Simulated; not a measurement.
# W2Cu2, PBE: a self-consistent calculation at fixed positions

Program: an electronic-structure code (development build), plane waves with its own PAW datasets. The cell is a known structure type with other elements put in, then strained and with its atoms displaced. It was generated, and needn't be a real material.

## Input

Lengths are in Å, energies in eV and positions fractional. Keys for the starting density, mixing and convergence are left out.

```yaml
crystal:
  lattice:
    - [4.617225, 0.005927, 0.002468]
    - [0.007169, 5.591189, 0.001749]
    - [0.030554, 0.001556, 4.86969]
  atoms:
    - { symbol: W, position: [0.973638, 0.189117, 0.240447] }
    - { symbol: W, position: [0.981215, 0.801846, 0.765079] }
    - { symbol: Cu, position: [0.503433, 0.673784, 0.265314] }
    - { symbol: Cu, position: [0.511535, 0.305882, 0.738012] }
kpoints:
  mp_grid: { grid: [4, 3, 4], shift: [0.5, 0.0, 0.5] }
magnetization:
  spin_polarized: false
scf:
  occupations: { method: fermi_dirac }
  lower_state_search: "off"
hamiltonian:
  pseudopotentials: { kind: paw }
  xc: pbe
basis:
  ecutwfc: 420
```

## Result

- Free energy: -34006.1751 eV per cell, -8501.5438 eV per atom (its zero depends on the PAW datasets)
- Energy extrapolated to zero smearing: -34006.0480 eV per cell
- Valence electrons: 66
- k-points at the start of the run: 24
- Spin: not polarised

Electrons near each atom are the smooth valence density's integral over a sphere (radii in Å: W 1.40, Cu 1.40). The spheres may overlap, only waves up to 11 Å⁻¹ are summed, and the values aren't ionic charges.

| Atom | Electrons |
|---|---|
| W 1 | 11.67 |
| W 2 | 11.66 |
| Cu 3 | 17.90 |
| Cu 4 | 17.90 |

Long-wave Fourier components of the smooth valence density, as its integral over the cell times exp(-iG·r), in electrons:

| h k l | d, Å | Re | Im |
|---|---|---|---|
| 0 1 0 | 5.591 | -6.05 | -0.67 |
| 0 0 1 | 4.870 | -1.25 | 0.00 |
| 1 0 0 | 4.617 | -13.1 | 4.52 |
| 0 1 1 | 3.673 | 14.0 | 1.42 |
| 0 1 -1 | 3.671 | -10.8 | -1.29 |
| 1 1 0 | 3.565 | 19.6 | 1.31 |
| 1 -1 0 | 3.556 | 17.4 | -0.68 |
| 1 0 1 | 3.362 | 3.48 | 0.10 |
| 1 0 -1 | 3.339 | 4.26 | 0.02 |
| 1 1 1 | 2.884 | -38.8 | -2.03 |
| 1 -1 1 | 2.878 | 38.2 | -1.79 |
| 1 1 -1 | 2.869 | 37.3 | 3.09 |
| 1 -1 -1 | 2.865 | -39.2 | 1.10 |
| 0 2 0 | 2.796 | -28.6 | -2.97 |

This state isn't known to be the ground state.
